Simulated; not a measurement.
# Zn4F8, PBE: a self-consistent calculation at fixed positions

Program: an electronic-structure code (development build), plane waves with its own PAW datasets. The cell is strained, with displaced atoms. It was generated, and needn't be a real material.

## Input

Lengths are in Å, energies in eV and positions fractional. Keys for the starting density, mixing and convergence are left out.

```yaml
crystal:
  lattice:
    - [4.82871, 0.015101, 0.11217]
    - [0.015101, 4.680084, -0.000528]
    - [0.14946, -0.000703, 6.195225]
  atoms:
    - { symbol: Zn, position: [0.966222, 0.010678, 0.015443] }
    - { symbol: Zn, position: [0.006901, 0.992279, 0.520979] }
    - { symbol: Zn, position: [0.504861, 0.48632, 0.243858] }
    - { symbol: Zn, position: [0.510544, 0.466906, 0.71732] }
    - { symbol: F, position: [0.278383, 0.31593, 0.984958] }
    - { symbol: F, position: [0.317649, 0.27119, 0.476259] }
    - { symbol: F, position: [0.210424, 0.79903, 0.218949] }
    - { symbol: F, position: [0.162826, 0.788511, 0.774683] }
    - { symbol: F, position: [0.696463, 0.679257, 0.01708] }
    - { symbol: F, position: [0.678208, 0.674163, 0.521033] }
    - { symbol: F, position: [0.798343, 0.209759, 0.227653] }
    - { symbol: F, position: [0.815748, 0.235132, 0.752357] }
kpoints:
  mp_grid: { grid: [4, 4, 3], shift: [0.5, 0.5, 0.5] }
magnetization:
  spin_polarized: false
scf:
  occupations: { method: fermi_dirac }
  lower_state_search: "off"
hamiltonian:
  pseudopotentials: { kind: paw }
  xc: pbe
basis:
  ecutwfc: 420
```

## Result

- Free energy: -19746.4673 eV per cell, -1645.5389 eV per atom (its zero depends on the PAW datasets)
- Energy extrapolated to zero smearing: -19746.4673 eV per cell
- Valence electrons: 104
- k-points at the start of the run: 24
- Spin: not polarised

Electrons near each atom are the smooth valence density's integral over a sphere (radii in Å: Zn 1.40, F 0.96). The spheres may overlap, only waves up to 11 Å⁻¹ are summed, and the values aren't ionic charges.

| Atom | Electrons |
|---|---|
| Zn 1 | 12.00 |
| Zn 2 | 11.26 |
| Zn 3 | 11.87 |
| Zn 4 | 12.19 |
| F 5 | 6.71 |
| F 6 | 6.75 |
| F 7 | 6.71 |
| F 8 | 6.71 |
| F 9 | 6.75 |
| F 10 | 6.80 |
| F 11 | 6.79 |
| F 12 | 6.77 |

Long-wave Fourier components of the smooth valence density, as its integral over the cell times exp(-iG·r), in electrons:

| h k l | d, Å | Re | Im |
|---|---|---|---|
| 0 0 1 | 6.190 | 1.87 | 0.05 |
| 1 0 0 | 4.824 | 0.50 | 2.54 |
| 0 1 0 | 4.680 | -3.26 | -4.02 |
| 1 0 1 | 3.896 | 3.60 | 3.99 |
| 0 1 -1 | 3.734 | 0.31 | 1.76 |
| 0 1 1 | 3.732 | 1.41 | 0.10 |
| 1 0 -1 | 3.721 | 5.36 | -2.01 |
| 1 1 0 | 3.370 | 40.3 | -0.09 |
| 1 -1 0 | 3.349 | 38.1 | -4.21 |
| 0 0 2 | 3.095 | 0.50 | -9.69 |
| 1 1 1 | 3.001 | -0.09 | 1.64 |
| 1 -1 1 | 2.987 | -1.26 | 5.49 |
| 1 1 -1 | 2.920 | 1.45 | 1.86 |
| 1 -1 -1 | 2.905 | -5.95 | 4.74 |

This state isn't known to be the ground state.
